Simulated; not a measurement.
# TiOsHg4Pd2, r2SCAN: a self-consistent calculation at fixed positions

Program: an electronic-structure code (development build), plane waves with its own PAW datasets. The cell is a stack of two films. It was generated, and needn't be a real material.

## Input

Lengths are in Å, energies in eV and positions fractional. Keys for the starting density, mixing and convergence are left out.

```yaml
crystal:
  lattice:
    - [3.083028, -0.008438, -0.003078]
    - [0.012732, -4.63765, -0.007329]
    - [-0.012944, 0.020429, 13.0581]
  atoms:
    - { symbol: Ti, position: [0.100629, 0.542874, 0.079995], spin: 1.0 }
    - { symbol: Os, position: [0.66202, 0.976201, 0.091998], spin: -2.0 }
    - { symbol: Hg, position: [0.182517, 0.890738, 0.321872], spin: 0.0 }
    - { symbol: Hg, position: [0.224735, 0.959786, 0.66472], spin: 0.0 }
    - { symbol: Hg, position: [0.291533, 0.432745, 0.517516], spin: 0.0 }
    - { symbol: Hg, position: [0.18292, 0.379834, 0.858065], spin: 0.0 }
    - { symbol: Pd, position: [0.73661, 0.47555, 0.299272], spin: 1.0 }
    - { symbol: Pd, position: [0.634586, 0.424613, 0.678996], spin: -1.0 }
kpoints:
  mp_grid: { grid: [6, 4, 2], shift: [0.0, 0.0, 0.0] }
magnetization:
  spin_polarized: true
scf:
  occupations: { method: fermi_dirac }
hamiltonian:
  pseudopotentials: { kind: paw }
  xc: r2scan
basis:
  ecutwfc: 500
```

## Result

- Free energy: -83181.0937 eV per cell, -10397.6367 eV per atom (its zero depends on the PAW datasets)
- Energy extrapolated to zero smearing: -83181.0139 eV per cell
- Valence electrons: 144
- k-points at the start of the run: 28
- Spin: collinear
- Total spin moment of the cell: about -0.3 μB

Electrons near each atom are the smooth valence density's integral over a sphere (radii in Å: Ti 1.40, Os 1.40, Hg 1.40, Pd 1.40). The spheres may overlap, only waves up to 11 Å⁻¹ are summed, and the values aren't ionic charges. The spin moments are the program's own, from other spheres that don't overlap.

| Atom | Electrons | Spin moment, μB |
|---|---|---|
| Ti 1 | 10.78 | 0.61 |
| Os 2 | 14.57 | -1.01 |
| Hg 3 | 18.71 | -0.01 |
| Hg 4 | 18.69 | 0.00 |
| Hg 5 | 18.71 | 0.00 |
| Hg 6 | 18.56 | 0.00 |
| Pd 7 | 17.30 | -0.01 |
| Pd 8 | 17.56 | 0.01 |

Long-wave Fourier components of the smooth valence density, as its integral over the cell times exp(-iG·r), in electrons:

| h k l | d, Å | Re | Im |
|---|---|---|---|
| 0 0 1 | 13.058 | -15.3 | 1.54 |
| 0 0 2 | 6.529 | -18.2 | -13.0 |
| 0 1 0 | 4.638 | -23.0 | -8.02 |
| 0 1 -1 | 4.375 | -14.5 | 9.19 |
| 0 1 1 | 4.366 | 27.1 | -8.12 |
| 0 0 3 | 4.353 | 26.6 | 0.49 |
| 0 1 -2 | 3.787 | -10.3 | 8.84 |
| 0 1 2 | 3.775 | -1.72 | -16.4 |
| 0 0 4 | 3.264 | -19.0 | -26.8 |
| 0 1 -3 | 3.179 | 12.9 | 29.8 |
| 0 1 3 | 3.169 | 27.4 | 5.05 |
| 1 0 0 | 3.083 | 1.35 | -23.9 |
| 1 0 -1 | 3.002 | -7.95 | 17.2 |
| 1 0 1 | 2.999 | 23.9 | 5.87 |

This state isn't known to be the ground state.
